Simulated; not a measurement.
# B5, PBE: a self-consistent calculation at fixed positions

Program: an electronic-structure code (development build), plane waves with its own PAW datasets. The system is an isolated atom, molecule or cluster in a periodic box.

## Input

Lengths are in Å, energies in eV and positions fractional. Keys for the starting density, mixing and convergence are left out.

```yaml
crystal:
  lattice:
    - [12.858573, 0.0, 0.0]
    - [0.0, 12.858573, 0.0]
    - [0.0, 0.0, 12.858573]
  atoms:
    - { symbol: B, position: [0.5, 0.5, 0.5] }
    - { symbol: B, position: [0.40838473, 0.5, 0.40838473] }
    - { symbol: B, position: [0.5, 0.59161527, 0.40838473] }
    - { symbol: B, position: [0.5, 0.40838473, 0.40838473] }
    - { symbol: B, position: [0.5, 0.5, 0.629449562] }
kpoints:
  mp_grid: { grid: [1, 1, 1], shift: [0.0, 0.0, 0.0] }
magnetization:
  spin_polarized: false
scf:
  occupations: { method: fermi_dirac }
  lower_state_search: "off"
hamiltonian:
  pseudopotentials: { kind: paw }
  xc: pbe
basis:
  ecutwfc: 420
```

## Result

- Free energy: -764.6984 eV per cell, -152.9397 eV per atom (its zero depends on the PAW datasets)
- Energy extrapolated to zero smearing: -764.5854 eV per cell
- Valence electrons: 15
- k-points at the start of the run: 1
- Spin: not polarised

Electrons near each atom are the smooth valence density's integral over a sphere (radii in Å: B 1.15). The spheres may overlap, only waves up to 11 Å⁻¹ are summed, and the values aren't ionic charges.

| Atom | Electrons |
|---|---|
| B 1 | 3.47 |
| B 2 | 3.00 |
| B 3 | 2.64 |
| B 4 | 2.64 |
| B 5 | 2.24 |

Long-wave Fourier components of the smooth valence density, as its integral over the cell times exp(-iG·r), in electrons:

| h k l | d, Å | Re | Im |
|---|---|---|---|
| 0 0 1 | 12.859 | -11.9 | -2.63 |
| 0 1 0 | 12.859 | -13.3 | 0.00 |
| 1 0 0 | 12.859 | -13.9 | -1.59 |
| 0 1 1 | 9.092 | 10.6 | 2.02 |
| 0 1 -1 | 9.092 | 10.6 | -2.02 |
| 1 0 1 | 9.092 | 10.2 | 3.50 |
| 1 0 -1 | 9.092 | 11.9 | -1.03 |
| 1 1 0 | 9.092 | 12.3 | 1.51 |
| 1 -1 0 | 9.092 | 12.3 | 1.51 |
| 1 1 1 | 7.424 | -9.03 | -2.88 |
| 1 1 -1 | 7.424 | -10.6 | 0.53 |
| 1 -1 1 | 7.424 | -9.03 | -2.88 |
| 1 -1 -1 | 7.424 | -10.6 | 0.53 |
| 0 0 2 | 6.429 | 5.35 | 4.40 |

This state isn't known to be the ground state.
